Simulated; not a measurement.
# Ni2Si2Y, LDA: a self-consistent calculation at fixed positions

Program: an electronic-structure code (development build), plane waves with its own PAW datasets. The cell is a known structure type with other elements put in, at an estimated volume. It was generated, and needn't be a real material.

## Input

Lengths are in Å, energies in eV and positions fractional. Keys for the starting density, mixing and convergence are left out.

```yaml
crystal:
  lattice:
    - [0.0, 3.837998, 0.0]
    - [3.837998, 0.0, 0.0]
    - [1.918999, 1.918999, -5.025052]
  atoms:
    - { symbol: Ni, position: [0.75, 0.25, 0.5] }
    - { symbol: Ni, position: [0.25, 0.75, 0.5] }
    - { symbol: Si, position: [0.378, 0.378, 0.244] }
    - { symbol: Si, position: [0.622, 0.622, 0.756] }
    - { symbol: "Y", position: [0.0, 0.0, 0.0] }
kpoints:
  mp_grid: { grid: [5, 5, 4], shift: [0.0, 0.0, 0.0] }
magnetization:
  spin_polarized: false
scf:
  occupations: { method: fermi_dirac }
  lower_state_search: "off"
hamiltonian:
  pseudopotentials: { kind: paw }
  xc: lda
basis:
  ecutwfc: 420
```

## Result

- Free energy: -16514.1871 eV per cell, -3302.8374 eV per atom (its zero depends on the PAW datasets)
- Energy extrapolated to zero smearing: -16514.1254 eV per cell
- Valence electrons: 55
- k-points at the start of the run: 33
- Spin: not polarised

Electrons near each atom are the smooth valence density's integral over a sphere (radii in Å: Ni 1.38, Si 1.40, Y 1.40). The spheres may overlap, only waves up to 11 Å⁻¹ are summed, and the values aren't ionic charges.

| Atom | Electrons |
|---|---|
| Ni 1 | 18.02 |
| Ni 2 | 18.02 |
| Si 3 | 3.76 |
| Si 4 | 3.76 |
| Y 5 | 9.02 |

Long-wave Fourier components of the smooth valence density, as its integral over the cell times exp(-iG·r), in electrons:

| h k l | d, Å | Re | Im |
|---|---|---|---|
| 0 0 1 | 5.025 | -24.0 | 0.00 |
| 0 1 0 | 3.585 | 3.95 | 0.00 |
| 0 1 1 | 3.585 | 3.95 | 0.00 |
| 1 0 0 | 3.585 | 3.95 | 0.00 |
| 1 0 1 | 3.585 | 3.95 | 0.00 |
| 1 1 1 | 2.714 | -19.7 | 0.00 |
| 1 -1 0 | 2.714 | -19.7 | 0.00 |
| 0 1 2 | 2.524 | 4.96 | 0.00 |
| 0 1 -1 | 2.524 | 4.96 | 0.00 |
| 1 0 2 | 2.524 | 4.96 | 0.00 |
| 1 0 -1 | 2.524 | 4.96 | 0.00 |
| 0 0 2 | 2.513 | 27.7 | 0.00 |
| 1 1 0 | 2.388 | 27.8 | 0.00 |
| 1 1 2 | 2.388 | 27.8 | 0.00 |

This state isn't known to be the ground state.
